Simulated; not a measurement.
# BiPb3, a composed functional: a self-consistent calculation at fixed positions

Program: an electronic-structure code (development build), plane waves with its own PAW datasets. The cell is a known structure type with other elements put in, then strained and with its atoms displaced. It was generated, and needn't be a real material.

## Input

Lengths are in Å, energies in eV and positions fractional. Keys for the starting density, mixing and convergence are left out.

```yaml
crystal:
  lattice:
    - [5.128425, 0.013005, -0.002221]
    - [0.013005, 4.98796, 0.010283]
    - [-0.002221, 0.010283, 5.080753]
  atoms:
    - { symbol: Bi, position: [0.012393, 0.979549, 0.046736] }
    - { symbol: Pb, position: [0.015566, 0.48867, 0.499075] }
    - { symbol: Pb, position: [0.534431, 0.006467, 0.556088] }
    - { symbol: Pb, position: [0.577201, 0.538236, 0.90733] }
kpoints:
  mp_grid: { grid: [2, 2, 2], shift: [0, 0, 0] }
magnetization:
  spin_polarized: false
scf:
  occupations: { method: fermi_dirac }
hamiltonian:
  pseudopotentials: { kind: paw }
  xc:
    exchange: pbe
    correlation: pbe
    exx: { coeff: 0.233, omega: 0.124 }
basis:
  ecutwfc: 420
```

## Result

The hybrid ran on the mesh above. Its free energy and density were then corrected to a 4×4×4 mesh, by adding the change that a PBE run showed between the two meshes.

- Free energy: -48128.9361 eV per cell, -12032.2340 eV per atom (its zero depends on the PAW datasets)
- Valence electrons: 57
- k-points at the start of the run: 8
- Spin: not polarised

Electrons near each atom are the smooth valence density's integral over a sphere (radii in Å: Bi 1.40, Pb 1.40). The spheres may overlap, only waves up to 11 Å⁻¹ are summed, and the values aren't ionic charges.

| Atom | Electrons |
|---|---|
| Bi 1 | 12.76 |
| Pb 2 | 11.93 |
| Pb 3 | 11.96 |
| Pb 4 | 12.02 |

Long-wave Fourier components of the smooth valence density, as its integral over the cell times exp(-iG·r), in electrons:

| h k l | d, Å | Re | Im |
|---|---|---|---|
| 1 0 0 | 5.128 | 2.20 | 5.48 |
| 0 0 1 | 5.081 | -0.83 | 6.31 |
| 0 1 0 | 4.988 | 0.99 | 2.85 |
| 1 0 -1 | 3.611 | 4.88 | 11.9 |
| 1 0 1 | 3.608 | -1.41 | -8.22 |
| 1 1 0 | 3.585 | -1.31 | -2.87 |
| 0 1 1 | 3.567 | 1.53 | -0.45 |
| 1 -1 0 | 3.566 | 0.41 | -1.03 |
| 0 1 -1 | 3.552 | 2.92 | 8.09 |
| 1 1 1 | 2.932 | 27.9 | -7.19 |
| 1 1 -1 | 2.926 | 23.5 | -3.96 |
| 1 -1 -1 | 2.924 | 26.8 | -4.66 |
| 1 -1 1 | 2.914 | 26.9 | -6.06 |
| 2 0 0 | 2.564 | 21.7 | -9.97 |

This state isn't known to be the ground state.
